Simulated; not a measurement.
# O3PbTi, PBE: a self-consistent calculation at fixed positions

Program: an electronic-structure code (development build), plane waves with its own PAW datasets. The cell is strained, with displaced atoms. It was generated, and needn't be a real material.

## Input

Lengths are in Å, energies in eV and positions fractional. Keys for the starting density, mixing and convergence are left out.

```yaml
crystal:
  lattice:
    - [3.99665237, 0.029566, -0.00339068]
    - [0.029566, 4.05539168, 0.00156735]
    - [-0.00359122, 0.00166006, 4.23438511]
  atoms:
    - { symbol: O, position: [0.50122543, 0.00075053, 0.60289194] }
    - { symbol: O, position: [0.00531327, 0.50788213, 0.60914792] }
    - { symbol: O, position: [0.49639804, 0.49978291, 0.13883912] }
    - { symbol: Pb, position: [0.00516601, 0.00233117, 0.99084354] }
    - { symbol: Ti, position: [0.49109798, 0.50677823, 0.53094717] }
kpoints:
  mp_grid: { grid: [5, 5, 4], shift: [0.5, 0.0, 0.0] }
magnetization:
  spin_polarized: false
scf:
  occupations: { method: fermi_dirac }
  lower_state_search: "off"
hamiltonian:
  pseudopotentials: { kind: paw }
  xc: pbe
basis:
  ecutwfc: 420
```

## Result

- Free energy: -16112.2555 eV per cell, -3222.4511 eV per atom (its zero depends on the PAW datasets)
- Energy extrapolated to zero smearing: -16112.2555 eV per cell
- Valence electrons: 44
- k-points at the start of the run: 51
- Spin: not polarised

Electrons near each atom are the smooth valence density's integral over a sphere (radii in Å: O 0.95, Pb 1.40, Ti 1.40). The spheres may overlap, only waves up to 11 Å⁻¹ are summed, and the values aren't ionic charges.

| Atom | Electrons |
|---|---|
| O 1 | 5.65 |
| O 2 | 5.66 |
| O 3 | 5.74 |
| Pb 4 | 11.77 |
| Ti 5 | 12.13 |

Long-wave Fourier components of the smooth valence density, as the integral over the cell of the density times exp(-iG·r), in electrons:

| h k l | d, Å | Re | Im |
|---|---|---|---|
| 0 0 1 | 4.234 | -3.92 | 4.71 |
| 0 1 0 | 4.055 | -4.34 | 0.46 |
| 1 0 0 | 3.996 | -4.35 | -1.04 |
| 0 1 1 | 2.930 | 11.0 | 1.76 |
| 0 1 -1 | 2.928 | 11.4 | -2.88 |
| 1 0 -1 | 2.909 | 11.3 | -2.40 |
| 1 0 1 | 2.904 | 11.4 | 2.76 |
| 1 1 0 | 2.868 | 9.62 | 0.29 |
| 1 -1 0 | 2.826 | 9.45 | 0.60 |
| 1 1 -1 | 2.375 | 8.27 | 5.50 |
| 1 1 1 | 2.374 | 7.95 | -6.62 |
| 1 -1 -1 | 2.352 | 8.06 | 5.43 |
| 1 -1 1 | 2.349 | 8.00 | -6.58 |
| 0 0 2 | 2.117 | 10.4 | -11.0 |

This state isn't known to be the ground state.
